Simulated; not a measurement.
# V2As2, r2SCAN +U: a self-consistent calculation at fixed positions

Program: an electronic-structure code (development build), plane waves with its own PAW datasets. The cell is a known structure type with other elements put in, at an estimated volume. It was generated, and needn't be a real material.

## Input

Lengths are in Å, energies in eV and positions fractional. Keys for the starting density, mixing and convergence are left out.

```yaml
crystal:
  lattice:
    - [2.86326326, 2.86326326, 0.0]
    - [-2.86326326, 2.86326326, 0.0]
    - [0.0, 0.0, 5.72652652]
  atoms:
    - { symbol: V, position: [0.0, 0.0, 0.0], spin: 2.0 }
    - { symbol: V, position: [0.5, 0.5, 0.5], spin: -2.0 }
    - { symbol: As, position: [0.5, 0.0, 0.25] }
    - { symbol: As, position: [0.0, 0.5, 0.75] }
kpoints:
  mp_grid: { grid: [5, 5, 3], shift: [0.5, 0.5, 0.5] }
magnetization:
  spin_polarized: true
scf:
  occupations: { method: fermi_dirac, width: 0.033 }
hamiltonian:
  pseudopotentials: { kind: paw }
  xc: r2scan
  hubbard:
    projectors: all-electron-ortho-atomic
    sites: [{ species: V, l: d, u_eff: 5.82 }]
basis:
  ecutwfc: 500
```

## Result

- Free energy: -15557.1366 eV per cell, -3889.2842 eV per atom (its zero depends on the PAW datasets)
- Energy extrapolated to zero smearing: -15557.1345 eV per cell
- Valence electrons: 56
- k-points at the start of the run: 38 (the crystal's symmetry wasn't imposed)
- Spin: collinear
- Total spin moment of the cell: about -4.0 μB

Electrons near each atom are the smooth valence density's integral over a sphere (radii in Å: V 1.40, As 1.40). The spheres may overlap, only waves up to 11 Å⁻¹ are summed, and the values aren't ionic charges. The spin moments are the program's own, from other spheres that don't overlap.

| Atom | Electrons | Spin moment, μB |
|---|---|---|
| V 1 | 11.91 | -2.22 |
| V 2 | 11.95 | -2.31 |
| As 3 | 14.39 | 0.36 |
| As 4 | 14.39 | 0.36 |

Long-wave Fourier components of the smooth valence density, as its integral over the cell times exp(-iG·r), in electrons:

| h k l | d, Å | Re | Im |
|---|---|---|---|
| 0 0 1 | 5.726 | -0.03 | 0.00 |
| 0 1 0 | 4.049 | -0.04 | 0.03 |
| 1 0 0 | 4.049 | -0.04 | 0.03 |
| 0 1 1 | 3.306 | 17.5 | -21.7 |
| 0 1 -1 | 3.306 | 17.6 | 21.6 |
| 1 0 1 | 3.306 | 17.6 | 21.6 |
| 1 0 -1 | 3.306 | 17.5 | -21.7 |
| 0 0 2 | 2.863 | -3.58 | 0.00 |
| 1 1 0 | 2.863 | -3.47 | -0.05 |
| 1 -1 0 | 2.863 | -3.58 | 0.00 |
| 1 1 1 | 2.561 | 0.00 | 0.06 |
| 1 1 -1 | 2.561 | 0.00 | 0.06 |
| 1 -1 1 | 2.561 | -0.06 | 0.00 |
| 1 -1 -1 | 2.561 | -0.04 | 0.00 |

This state isn't known to be the ground state.
